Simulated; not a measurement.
# Sb4Mn4, r2SCAN: a self-consistent calculation at fixed positions

Program: an electronic-structure code (development build), plane waves with its own PAW datasets. The cell is disordered. It was generated, and needn't be a real material.

## Input

Lengths are in Å, energies in eV and positions fractional. Keys for the starting density, mixing and convergence are left out.

```yaml
crystal:
  lattice:
    - [5.77161, -0.618815, 0.124772]
    - [-0.30915, 5.828902, -0.383419]
    - [-0.108394, 0.380723, 5.474254]
  atoms:
    - { symbol: Sb, position: [0.530984, 0.128874, 0.091701] }
    - { symbol: Sb, position: [0.305276, 0.886871, 0.592695] }
    - { symbol: Sb, position: [0.595027, 0.673067, 0.25648] }
    - { symbol: Sb, position: [0.088155, 0.200978, 0.290063] }
    - { symbol: Mn, position: [0.701972, 0.439127, 0.698075] }
    - { symbol: Mn, position: [0.803459, 0.971664, 0.67756] }
    - { symbol: Mn, position: [0.20284, 0.326431, 0.790102] }
    - { symbol: Mn, position: [0.044087, 0.715834, 0.020959] }
kpoints:
  mp_grid: { grid: [3, 3, 4], shift: [0.0, 0.0, 0.0] }
magnetization:
  spin_polarized: false
scf:
  occupations: { method: gaussian, width: 0.2526 }
  lower_state_search: "off"
hamiltonian:
  pseudopotentials: { kind: paw }
  xc: r2scan
basis:
  ecutwfc: 500
```

## Result

- Free energy: -41599.3309 eV per cell, -5199.9164 eV per atom (its zero depends on the PAW datasets)
- Energy extrapolated to zero smearing: -41599.0289 eV per cell
- Valence electrons: 120
- k-points at the start of the run: 19
- Spin: not polarised

Electrons near each atom are the smooth valence density's integral over a sphere (radii in Å: Sb 1.40, Mn 1.40). The spheres may overlap, only waves up to 11 Å⁻¹ are summed, and the values aren't ionic charges.

| Atom | Electrons |
|---|---|
| Sb 1 | 13.06 |
| Sb 2 | 13.05 |
| Sb 3 | 13.03 |
| Sb 4 | 13.04 |
| Mn 5 | 13.95 |
| Mn 6 | 14.07 |
| Mn 7 | 14.06 |
| Mn 8 | 13.97 |

Long-wave Fourier components of the smooth valence density, as its integral over the cell times exp(-iG·r), in electrons:

| h k l | d, Å | Re | Im |
|---|---|---|---|
| 0 1 0 | 5.774 | 7.96 | -3.20 |
| 1 0 0 | 5.731 | 0.84 | 0.03 |
| 0 0 1 | 5.488 | 2.82 | 11.2 |
| 1 -1 0 | 4.438 | 7.65 | -3.14 |
| 0 1 1 | 3.986 | -1.14 | -3.47 |
| 1 0 -1 | 3.974 | 7.04 | -9.18 |
| 0 1 -1 | 3.970 | -12.4 | 1.89 |
| 1 0 1 | 3.954 | 0.97 | 2.56 |
| 1 1 0 | 3.776 | -7.19 | -5.08 |
| 1 -1 -1 | 3.463 | -10.5 | -7.33 |
| 1 -1 1 | 3.440 | -3.81 | -14.8 |
| 1 1 -1 | 3.112 | -0.16 | 19.8 |
| 1 1 1 | 3.110 | -21.9 | 30.4 |
| 0 2 0 | 2.887 | -9.30 | 2.45 |

This state isn't known to be the ground state.
